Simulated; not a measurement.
# PbPr3, PBE: a self-consistent calculation at fixed positions

Program: an electronic-structure code (development build), plane waves with its own PAW datasets. The cell is strained, with displaced atoms. It was generated, and needn't be a real material.

## Input

Lengths are in Å, energies in eV and positions fractional. Keys for the starting density, mixing and convergence are left out.

```yaml
crystal:
  lattice:
    - [4.929676, 0.004629, 0.010025]
    - [0.004629, 4.910902, 0.017243]
    - [0.010025, 0.017243, 4.940223]
  atoms:
    - { symbol: Pb, position: [0.051175, 0.072238, 0.035963] }
    - { symbol: Pr, position: [0.971248, 0.452091, 0.477738] }
    - { symbol: Pr, position: [0.454787, 0.002743, 0.483946] }
    - { symbol: Pr, position: [0.487856, 0.489708, 0.985476] }
kpoints:
  mp_grid: { grid: [4, 4, 4], shift: [0.5, 0.5, 0.5] }
magnetization:
  spin_polarized: false
scf:
  occupations: { method: fermi_dirac }
  lower_state_search: "off"
hamiltonian:
  pseudopotentials: { kind: paw }
  xc: pbe
basis:
  ecutwfc: 420
```

## Result

- Free energy: -32708.9863 eV per cell, -8177.2466 eV per atom (its zero depends on the PAW datasets)
- Energy extrapolated to zero smearing: -32708.4226 eV per cell
- Valence electrons: 53
- k-points at the start of the run: 32
- Spin: not polarised

Electrons near each atom are the smooth valence density's integral over a sphere (radii in Å: Pb 1.40, Pr 1.40). The spheres may overlap, only waves up to 11 Å⁻¹ are summed, and the values aren't ionic charges.

| Atom | Electrons |
|---|---|
| Pb 1 | 12.27 |
| Pr 2 | 10.58 |
| Pr 3 | 10.56 |
| Pr 4 | 10.55 |

Long-wave Fourier components of the smooth valence density, as its integral over the cell times exp(-iG·r), in electrons:

| h k l | d, Å | Re | Im |
|---|---|---|---|
| 0 0 1 | 4.940 | 1.46 | -3.85 |
| 1 0 0 | 4.930 | 1.35 | -5.12 |
| 0 1 0 | 4.911 | 1.00 | -8.33 |
| 1 0 1 | 3.497 | 0.62 | -5.21 |
| 0 1 1 | 3.495 | -0.54 | -4.13 |
| 1 0 -1 | 3.482 | 1.83 | 0.24 |
| 1 1 0 | 3.482 | 0.44 | -9.99 |
| 1 -1 0 | 3.476 | 2.27 | 0.02 |
| 0 1 -1 | 3.471 | 1.73 | 0.12 |
| 1 1 1 | 2.857 | 17.8 | 0.15 |
| 1 -1 -1 | 2.845 | 21.7 | 1.75 |
| 1 -1 1 | 2.840 | 21.9 | 1.97 |
| 1 1 -1 | 2.836 | 21.0 | -0.83 |
| 0 0 2 | 2.470 | 17.0 | 0.10 |

This state isn't known to be the ground state.
